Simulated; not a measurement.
# Ga2F2, a composed functional: a self-consistent calculation at fixed positions

Program: an electronic-structure code (development build), plane waves with its own PAW datasets. The cell is a known structure type with other elements put in, at an estimated volume. It was generated, and needn't be a real material.

## Input

Lengths are in Å, energies in eV and positions fractional. Keys for the starting density, mixing and convergence are left out.

```yaml
crystal:
  lattice:
    - [3.174901, 0.0, 0.0]
    - [-1.587451, 2.749549, 0.0]
    - [-1.587451, 0.916516, 7.118625]
  atoms:
    - { symbol: Ga, position: [0.22101, 0.77899, 0.66303] }
    - { symbol: Ga, position: [0.77899, 0.22101, 0.33697] }
    - { symbol: F, position: [0.3843, 0.6157, 0.1529] }
    - { symbol: F, position: [0.6157, 0.3843, 0.8471] }
kpoints:
  mp_grid: { grid: [4, 4, 2], shift: [0, 0, 0] }
magnetization:
  spin_polarized: false
scf:
  occupations: { method: fermi_dirac }
hamiltonian:
  pseudopotentials: { kind: paw }
  xc: { exchange: pbe, correlation: pbe, exx: { coeff: 0.123 } }
basis:
  ecutwfc: 420
```

## Result

The hybrid ran on the mesh above. Its free energy and density were then corrected to a 7×7×3 mesh, by adding the change that a PBE run showed between the two meshes.

- Free energy: -9182.8762 eV per cell, -2295.7190 eV per atom (its zero depends on the PAW datasets)
- Valence electrons: 40
- k-points at the start of the run: 14
- Spin: not polarised

Electrons near each atom are the smooth valence density's integral over a sphere (radii in Å: Ga 1.40, F 0.96). The spheres may overlap, only waves up to 11 Å⁻¹ are summed, and the values aren't ionic charges.

| Atom | Electrons |
|---|---|
| Ga 1 | 11.73 |
| Ga 2 | 11.73 |
| F 3 | 6.65 |
| F 4 | 6.65 |

Long-wave Fourier components of the smooth valence density, as its integral over the cell times exp(-iG·r), in electrons:

| h k l | d, Å | Re | Im |
|---|---|---|---|
| 0 0 1 | 7.119 | -4.64 | 0.00 |
| 0 0 2 | 3.559 | -12.7 | 0.00 |
| 0 1 0 | 2.727 | -4.60 | 0.00 |
| 1 0 0 | 2.727 | -4.60 | 0.00 |
| 1 -1 -1 | 2.727 | -4.60 | 0.00 |
| 0 1 1 | 2.663 | -14.6 | 0.00 |
| 1 0 -1 | 2.663 | -14.6 | 0.00 |
| 1 -1 0 | 2.663 | -14.6 | 0.00 |
| 0 1 -1 | 2.444 | 2.56 | 0.00 |
| 1 0 1 | 2.444 | 2.56 | 0.00 |
| 1 -1 -2 | 2.444 | 2.56 | 0.00 |
| 0 0 3 | 2.373 | 6.62 | 0.00 |
| 0 1 2 | 2.312 | 20.5 | 0.00 |
| 1 0 -2 | 2.312 | 20.5 | 0.00 |

This state isn't known to be the ground state.
